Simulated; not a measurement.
# Ca4Ga4Pt4, PBE: a self-consistent calculation at fixed positions

Program: an electronic-structure code (development build), plane waves with its own PAW datasets. The cell is strained, with displaced atoms. It was generated, and needn't be a real material.

## Input

Lengths are in Å, energies in eV and positions fractional. Keys for the starting density, mixing and convergence are left out.

```yaml
crystal:
  lattice:
    - [7.452909, -0.12988, 0.078233]
    - [-0.080072, 4.566405, -0.001635]
    - [0.082708, -0.002804, 7.7219]
  atoms:
    - { symbol: Ca, position: [0.997055, 0.214173, 0.712297] }
    - { symbol: Ca, position: [0.485066, 0.73076, 0.191528] }
    - { symbol: Ca, position: [0.514817, 0.216749, 0.781393] }
    - { symbol: Ca, position: [0.012641, 0.816315, 0.337188] }
    - { symbol: Ga, position: [0.183273, 0.212612, 0.080931] }
    - { symbol: Ga, position: [0.329115, 0.773063, 0.584167] }
    - { symbol: Ga, position: [0.674771, 0.272921, 0.403687] }
    - { symbol: Ga, position: [0.800509, 0.739441, 0.873055] }
    - { symbol: Pt, position: [0.308627, 0.245146, 0.411907] }
    - { symbol: Pt, position: [0.179198, 0.759654, 0.934797] }
    - { symbol: Pt, position: [0.819659, 0.290158, 0.112575] }
    - { symbol: Pt, position: [0.716814, 0.782203, 0.624272] }
kpoints:
  mp_grid: { grid: [3, 4, 3], shift: [0.5, 0.0, 0.0] }
magnetization:
  spin_polarized: false
scf:
  occupations: { method: fermi_dirac }
  lower_state_search: "off"
hamiltonian:
  pseudopotentials: { kind: paw }
  xc: pbe
basis:
  ecutwfc: 420
```

## Result

- Free energy: -72499.4543 eV per cell, -6041.6212 eV per atom (its zero depends on the PAW datasets)
- Energy extrapolated to zero smearing: -72499.3359 eV per cell
- Valence electrons: 164
- k-points at the start of the run: 19
- Spin: not polarised

Electrons near each atom are the smooth valence density's integral over a sphere (radii in Å: Ca 1.40, Ga 1.40, Pt 1.40). The spheres may overlap, only waves up to 11 Å⁻¹ are summed, and the values aren't ionic charges.

| Atom | Electrons |
|---|---|
| Ca 1 | 8.50 |
| Ca 2 | 8.43 |
| Ca 3 | 8.50 |
| Ca 4 | 8.45 |
| Ga 5 | 12.16 |
| Ga 6 | 11.98 |
| Ga 7 | 12.02 |
| Ga 8 | 12.72 |
| Pt 9 | 16.97 |
| Pt 10 | 16.94 |
| Pt 11 | 16.88 |
| Pt 12 | 17.27 |

Long-wave Fourier components of the smooth valence density, as the integral over the cell of the density times exp(-iG·r), in electrons:

| h k l | d, Å | Re | Im |
|---|---|---|---|
| 0 0 1 | 7.721 | -1.23 | 2.24 |
| 1 0 0 | 7.448 | 2.24 | 0.81 |
| 1 0 1 | 5.418 | 15.4 | -1.54 |
| 1 0 -1 | 5.304 | 30.5 | -1.80 |
| 0 1 0 | 4.564 | 7.80 | 0.05 |
| 1 -1 0 | 3.954 | 3.16 | -7.77 |
| 0 1 -1 | 3.929 | 24.2 | -3.48 |
| 0 1 1 | 3.929 | -32.8 | 7.38 |
| 0 0 2 | 3.860 | 10.4 | -1.67 |
| 1 1 0 | 3.833 | 2.15 | -6.15 |
| 2 0 0 | 3.724 | -38.2 | 1.35 |
| 1 -1 1 | 3.535 | -12.4 | 5.14 |
| 1 -1 -1 | 3.503 | -6.41 | -4.54 |
| 1 0 2 | 3.457 | 11.3 | -15.6 |

This state isn't known to be the ground state.
